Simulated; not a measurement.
# Fe4As4S4, r2SCAN: a self-consistent calculation at fixed positions

Program: an electronic-structure code (development build), plane waves with its own PAW datasets. The cell is a slab in vacuum. It was generated, and needn't be a real material.

## Input

Lengths are in Å, energies in eV and positions fractional. Keys for the starting density, mixing and convergence are left out.

```yaml
crystal:
  lattice:
    - [5.502057, 0.0, 0.0]
    - [-0.006093, -5.7032, 0.0]
    - [0.0, 0.0, 20.52399406]
  atoms:
    - { symbol: Fe, position: [0.198849, 0.987606, 0.44517985] }
    - { symbol: Fe, position: [0.450426, 0.973058, 0.55826606] }
    - { symbol: Fe, position: [0.698315, 0.498403, 0.44559578] }
    - { symbol: Fe, position: [0.962288, 0.476806, 0.55665768] }
    - { symbol: As, position: [0.31301, 0.370691, 0.41414941] }
    - { symbol: As, position: [0.348948, 0.606322, 0.58530495] }
    - { symbol: As, position: [0.811991, 0.12327, 0.41608897] }
    - { symbol: As, position: [0.848169, 0.849515, 0.58585059] }
    - { symbol: S, position: [0.057373, 0.616997, 0.46255292] }
    - { symbol: S, position: [0.597845, 0.358186, 0.54036465] }
    - { symbol: S, position: [0.551758, 0.857282, 0.46218022] }
    - { symbol: S, position: [0.096669, 0.120421, 0.5398216] }
kpoints:
  mp_grid: { grid: [3, 3, 1], shift: [0.5, 0.0, 0.0] }
magnetization:
  spin_polarized: false
scf:
  occupations: { method: methfessel_paxton, width: 0.2127 }
  lower_state_search: "off"
hamiltonian:
  pseudopotentials: { kind: paw }
  xc: r2scan
efield:
  axis: 3
  dipole_correction: true
basis:
  ecutwfc: 500
```

## Result

- Free energy: -41023.2284 eV per cell, -3418.6024 eV per atom (its zero depends on the PAW datasets)
- Energy extrapolated to zero smearing: -41023.2435 eV per cell
- Valence electrons: 148
- k-points at the start of the run: 5
- Spin: not polarised

Electrons near each atom are the smooth valence density's integral over a sphere (radii in Å: Fe 1.40, As 1.40, S 1.32). The spheres may overlap, only waves up to 11 Å⁻¹ are summed, and the values aren't ionic charges.

| Atom | Electrons |
|---|---|
| Fe 1 | 16.43 |
| Fe 2 | 16.40 |
| Fe 3 | 16.50 |
| Fe 4 | 16.54 |
| As 5 | 14.26 |
| As 6 | 14.40 |
| As 7 | 14.23 |
| As 8 | 14.24 |
| S 9 | 5.80 |
| S 10 | 5.76 |
| S 11 | 5.79 |
| S 12 | 5.78 |

Long-wave Fourier components of the smooth valence density, as its integral over the cell times exp(-iG·r), in electrons:

| h k l | d, Å | Re | Im |
|---|---|---|---|
| 0 0 1 | 20.524 | -133 | 0.82 |
| 0 0 2 | 10.262 | 94.3 | -1.27 |
| 0 0 3 | 6.841 | -42.4 | 1.13 |
| 0 1 0 | 5.703 | -2.47 | 1.33 |
| 1 0 0 | 5.502 | 0.09 | -1.09 |
| 0 1 1 | 5.495 | -13.5 | -2.28 |
| 0 1 -1 | 5.495 | 17.8 | -0.13 |
| 1 0 1 | 5.314 | -0.01 | 1.04 |
| 1 0 -1 | 5.314 | -0.30 | 0.86 |
| 0 0 4 | 5.131 | -8.41 | -0.40 |
| 0 1 2 | 4.985 | 24.3 | 2.73 |
| 0 1 -2 | 4.985 | -26.9 | -0.96 |
| 1 0 2 | 4.849 | -0.06 | -0.70 |
| 1 0 -2 | 4.849 | 0.72 | -0.43 |

This state isn't known to be the ground state.
